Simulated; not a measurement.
# Ge4Pt2, a composed functional: a self-consistent calculation at fixed positions

Program: an electronic-structure code (development build), plane waves with its own PAW datasets. The cell is a known structure type with other elements put in, at an estimated volume. It was generated, and needn't be a real material.

## Input

Lengths are in Å, energies in eV and positions fractional. Keys for the starting density, mixing and convergence are left out.

```yaml
crystal:
  lattice:
    - [3.580441, 0.0, 0.0]
    - [0.0, 3.580441, 0.0]
    - [0.0, 0.0, 7.333227]
  atoms:
    - { symbol: Ge, position: [0.0, 0.5, 0.33] }
    - { symbol: Ge, position: [0.5, 0.0, 0.67] }
    - { symbol: Ge, position: [0.0, 0.0, 0.0] }
    - { symbol: Ge, position: [0.5, 0.5, 0.0] }
    - { symbol: Pt, position: [0.0, 0.5, 0.735] }
    - { symbol: Pt, position: [0.5, 0.0, 0.265] }
kpoints:
  mp_grid: { grid: [3, 3, 2], shift: [0, 0, 0] }
magnetization:
  spin_polarized: false
scf:
  occupations: { method: cold, width: 0.0167 }
hamiltonian:
  pseudopotentials: { kind: paw }
  xc:
    exchange: pbe
    correlation: pbe
    exx: [{ coeff: 0.399, omega: 0.578 }, { coeff: 0.14 }]
basis:
  ecutwfc: 420
```

## Result

The hybrid ran on the mesh above. Its free energy and density were then corrected to a 5×5×3 mesh, by adding the change that a PBE run showed between the two meshes.

- Free energy: -42233.6556 eV per cell, -7038.9426 eV per atom (its zero depends on the PAW datasets)
- Valence electrons: 92
- k-points at the start of the run: 6
- Spin: not polarised

Electrons near each atom are the smooth valence density's integral over a sphere (radii in Å: Ge 1.40, Pt 1.40). The spheres may overlap, only waves up to 11 Å⁻¹ are summed, and the values aren't ionic charges.

| Atom | Electrons |
|---|---|
| Ge 1 | 12.90 |
| Ge 2 | 12.90 |
| Ge 3 | 13.36 |
| Ge 4 | 13.36 |
| Pt 5 | 17.34 |
| Pt 6 | 17.34 |

Long-wave Fourier components of the smooth valence density, as its integral over the cell times exp(-iG·r), in electrons:

| h k l | d, Å | Re | Im |
|---|---|---|---|
| 0 0 1 | 7.333 | 10.3 | 0.00 |
| 0 0 2 | 3.667 | -15.0 | 0.00 |
| 0 1 1 | 3.217 | 0.00 | -5.61 |
| 0 1 -1 | 3.217 | 0.00 | 5.61 |
| 1 0 1 | 3.217 | 0.00 | 5.61 |
| 1 0 -1 | 3.217 | 0.00 | -5.61 |
| 0 1 2 | 2.562 | 0.00 | -11.3 |
| 0 1 -2 | 2.562 | 0.00 | 11.3 |
| 1 0 2 | 2.562 | 0.00 | 11.3 |
| 1 0 -2 | 2.562 | 0.00 | -11.3 |
| 1 1 0 | 2.532 | -18.1 | 0.00 |
| 1 -1 0 | 2.532 | -18.1 | 0.00 |
| 0 0 3 | 2.444 | 38.7 | 0.00 |
| 1 1 1 | 2.393 | 26.3 | 0.00 |

This state isn't known to be the ground state.
